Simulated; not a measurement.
# Cr2S2, PBE: a self-consistent calculation at fixed positions

Program: an electronic-structure code (development build), plane waves with its own PAW datasets. The cell is a known structure type with other elements put in, at an estimated volume. It was generated, and needn't be a real material.

## Input

Lengths are in Å, energies in eV and positions fractional. Keys for the starting density, mixing and convergence are left out.

```yaml
crystal:
  lattice:
    - [2.6464655, 2.6464655, 0.0]
    - [-2.6464655, 2.6464655, 0.0]
    - [0.0, 0.0, 5.29293101]
  atoms:
    - { symbol: Cr, position: [0.0, 0.0, 0.0], spin: 4.0 }
    - { symbol: Cr, position: [0.5, 0.5, 0.5], spin: 4.0 }
    - { symbol: S, position: [0.0, 0.0, 0.5] }
    - { symbol: S, position: [0.5, 0.5, 0.0] }
kpoints:
  mp_grid: { grid: [5, 5, 4], shift: [0.0, 0.0, 0.0] }
magnetization:
  spin_polarized: true
scf:
  occupations: { method: fermi_dirac, width: 0.0129 }
hamiltonian:
  pseudopotentials: { kind: paw }
  xc: pbe
basis:
  ecutwfc: 420
```

## Result

- Free energy: -8561.1171 eV per cell, -2140.2793 eV per atom (its zero depends on the PAW datasets)
- Energy extrapolated to zero smearing: -8561.1152 eV per cell
- Valence electrons: 40
- k-points at the start of the run: 51 (the crystal's symmetry wasn't imposed)
- Spin: collinear
- Total spin moment of the cell: about 0.0 μB

Electrons near each atom are the smooth valence density's integral over a sphere (radii in Å: Cr 1.40, S 1.32). The spheres may overlap, only waves up to 11 Å⁻¹ are summed, and the values aren't ionic charges. The spin moments are the program's own, from other spheres that don't overlap.

| Atom | Electrons | Spin moment, μB |
|---|---|---|
| Cr 1 | 12.88 | -3.53 |
| Cr 2 | 12.88 | 3.53 |
| S 3 | 5.35 | -0.01 |
| S 4 | 5.35 | 0.01 |

Long-wave Fourier components of the smooth valence density, as the integral over the cell of the density times exp(-iG·r), in electrons:

| h k l | d, Å | Re | Im |
|---|---|---|---|
| 0 1 1 | 3.056 | 13.5 | 0.00 |
| 0 1 -1 | 3.056 | 13.5 | 0.00 |
| 1 0 1 | 3.056 | 13.5 | 0.00 |
| 1 0 -1 | 3.056 | 13.5 | 0.00 |
| 0 0 2 | 2.647 | 21.3 | 0.00 |
| 1 1 0 | 2.647 | 21.2 | 0.00 |
| 1 -1 0 | 2.647 | 21.2 | 0.00 |
| 1 1 2 | 1.871 | 13.6 | 0.00 |
| 1 1 -2 | 1.871 | 13.6 | 0.00 |
| 1 -1 2 | 1.871 | 13.6 | 0.00 |
| 1 -1 -2 | 1.871 | 13.6 | 0.00 |
| 0 2 0 | 1.871 | 13.5 | 0.00 |
| 2 0 0 | 1.871 | 13.5 | 0.00 |
| 0 1 3 | 1.596 | 9.95 | 0.00 |

This state isn't known to be the ground state.
